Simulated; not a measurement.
# Ba4Ge2Ga2N2, a composed functional: a self-consistent calculation at fixed positions

Program: an electronic-structure code (development build), plane waves with its own PAW datasets. The cell is strained, with displaced atoms. It was generated, and needn't be a real material.

## Input

Lengths are in Å, energies in eV and positions fractional. Keys for the starting density, mixing and convergence are left out.

```yaml
crystal:
  lattice:
    - [7.348512, 0.125777, -0.004209]
    - [0.073047, 4.168567, 0.092167]
    - [-3.05882, 0.14068, 8.701967]
  atoms:
    - { symbol: Ba, position: [0.79719, 0.249309, 0.038208] }
    - { symbol: Ba, position: [0.204287, 0.742468, 0.958795] }
    - { symbol: Ba, position: [0.815346, 0.254555, 0.620922] }
    - { symbol: Ba, position: [0.190215, 0.745717, 0.384251] }
    - { symbol: Ge, position: [0.335563, 0.237845, 0.701044] }
    - { symbol: Ge, position: [0.663451, 0.759076, 0.299074] }
    - { symbol: Ga, position: [0.463275, 0.243145, 0.247784] }
    - { symbol: Ga, position: [0.536197, 0.742953, 0.752613] }
    - { symbol: "N", position: [0.185493, 0.259355, 0.175888] }
    - { symbol: "N", position: [0.810215, 0.741919, 0.822749] }
kpoints:
  mp_grid: { grid: [3, 4, 2], shift: [0.5, 0.5, 0.0] }
magnetization:
  spin_polarized: false
scf:
  occupations: { method: fermi_dirac }
  lower_state_search: "off"
hamiltonian:
  pseudopotentials: { kind: paw }
  xc: { exchange: r2scan, correlation: pbe }
basis:
  ecutwfc: 500
```

## Result

- Free energy: -40816.9335 eV per cell, -4081.6934 eV per atom (its zero depends on the PAW datasets)
- Energy extrapolated to zero smearing: -40816.9303 eV per cell
- Valence electrons: 104
- k-points at the start of the run: 12
- Spin: not polarised

Electrons near each atom are the smooth valence density's integral over a sphere (radii in Å: Ba 1.40, Ge 1.40, Ga 1.40, N 1.02). The spheres may overlap, only waves up to 11 Å⁻¹ are summed, and the values aren't ionic charges.

| Atom | Electrons |
|---|---|
| Ba 1 | 7.40 |
| Ba 2 | 7.39 |
| Ba 3 | 7.38 |
| Ba 4 | 7.37 |
| Ge 5 | 13.00 |
| Ge 6 | 12.99 |
| Ga 7 | 12.32 |
| Ga 8 | 12.36 |
| N 9 | 4.77 |
| N 10 | 4.79 |

Long-wave Fourier components of the smooth valence density, as its integral over the cell times exp(-iG·r), in electrons:

| h k l | d, Å | Re | Im |
|---|---|---|---|
| 0 0 1 | 8.694 | 0.63 | 0.37 |
| 1 0 0 | 6.925 | -22.6 | -0.16 |
| 1 0 -1 | 6.592 | 3.49 | 0.03 |
| 1 0 1 | 4.706 | 7.32 | 0.35 |
| 1 0 -2 | 4.401 | 34.3 | 0.10 |
| 0 0 2 | 4.347 | -34.7 | 0.18 |
| 0 1 0 | 4.164 | 0.50 | 0.00 |
| 0 1 1 | 3.822 | -3.06 | -0.89 |
| 0 1 -1 | 3.692 | 1.87 | 0.57 |
| 2 0 -1 | 3.664 | 16.1 | 0.16 |
| 1 1 0 | 3.645 | -14.2 | -0.48 |
| 1 1 -1 | 3.539 | -4.62 | -0.57 |
| 1 -1 -1 | 3.502 | 1.65 | -0.34 |
| 1 -1 0 | 3.496 | 12.3 | 0.22 |

This state isn't known to be the ground state.
